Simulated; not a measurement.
# Ge4Ru4Yb2, r2SCAN: a self-consistent calculation at fixed positions

Program: an electronic-structure code (development build), plane waves with its own PAW datasets. The cell is disordered. It was generated, and needn't be a real material.

## Input

Lengths are in Å, energies in eV and positions fractional. Keys for the starting density, mixing and convergence are left out.

```yaml
crystal:
  lattice:
    - [6.218098, -0.277876, -0.510107]
    - [0.018547, 4.807825, 0.93189]
    - [0.453996, -0.446917, 6.483607]
  atoms:
    - { symbol: Ge, position: [0.184076, 0.677825, 0.162946] }
    - { symbol: Ge, position: [0.488725, 0.094982, 0.519716] }
    - { symbol: Ge, position: [0.493422, 0.671746, 0.377777] }
    - { symbol: Ge, position: [0.367938, 0.22435, 0.145675] }
    - { symbol: Ru, position: [0.114223, 0.249822, 0.447236] }
    - { symbol: Ru, position: [0.766074, 0.170763, 0.211602] }
    - { symbol: Ru, position: [0.056405, 0.084945, 0.917528] }
    - { symbol: Ru, position: [0.635971, 0.732854, 0.020213] }
    - { symbol: Yb, position: [0.268142, 0.634996, 0.745298] }
    - { symbol: Yb, position: [0.774503, 0.467174, 0.67772] }
kpoints:
  mp_grid: { grid: [3, 4, 3], shift: [0.0, 0.0, 0.0] }
magnetization:
  spin_polarized: false
scf:
  occupations: { method: gaussian, width: 0.1171 }
  lower_state_search: standard
hamiltonian:
  pseudopotentials: { kind: paw }
  xc: r2scan
basis:
  ecutwfc: 500
```

## Result

- Free energy: -68381.6583 eV per cell, -6838.1658 eV per atom (its zero depends on the PAW datasets)
- Energy extrapolated to zero smearing: -68381.6191 eV per cell
- Valence electrons: 168
- k-points at the start of the run: 19
- Spin: not polarised

Electrons near each atom are the smooth valence density's integral over a sphere (radii in Å: Ge 1.40, Ru 1.40, Yb 1.40). The spheres may overlap, only waves up to 11 Å⁻¹ are summed, and the values aren't ionic charges.

| Atom | Electrons |
|---|---|
| Ge 1 | 13.08 |
| Ge 2 | 13.25 |
| Ge 3 | 13.33 |
| Ge 4 | 13.19 |
| Ru 5 | 15.11 |
| Ru 6 | 14.96 |
| Ru 7 | 15.06 |
| Ru 8 | 14.96 |
| Yb 9 | 22.19 |
| Yb 10 | 22.15 |

Long-wave Fourier components of the smooth valence density, as its integral over the cell times exp(-iG·r), in electrons:

| h k l | d, Å | Re | Im |
|---|---|---|---|
| 0 0 1 | 6.466 | -1.11 | -0.14 |
| 1 0 0 | 6.236 | -11.7 | -11.9 |
| 0 1 0 | 4.853 | -16.2 | -4.40 |
| 1 0 -1 | 4.493 | 10.6 | -12.9 |
| 1 0 1 | 4.484 | 8.55 | 10.8 |
| 0 1 1 | 4.131 | -2.12 | -7.58 |
| 1 -1 0 | 3.936 | -7.94 | 15.7 |
| 1 1 0 | 3.732 | 12.6 | -19.1 |
| 0 1 -1 | 3.672 | 22.4 | 34.6 |
| 1 -1 -1 | 3.522 | 4.50 | 10.7 |
| 1 1 1 | 3.370 | 24.7 | 18.4 |
| 0 0 2 | 3.233 | -10.3 | -17.7 |
| 1 -1 1 | 3.222 | 25.7 | -4.16 |
| 2 0 0 | 3.118 | -22.5 | -10.9 |

This state isn't known to be the ground state.
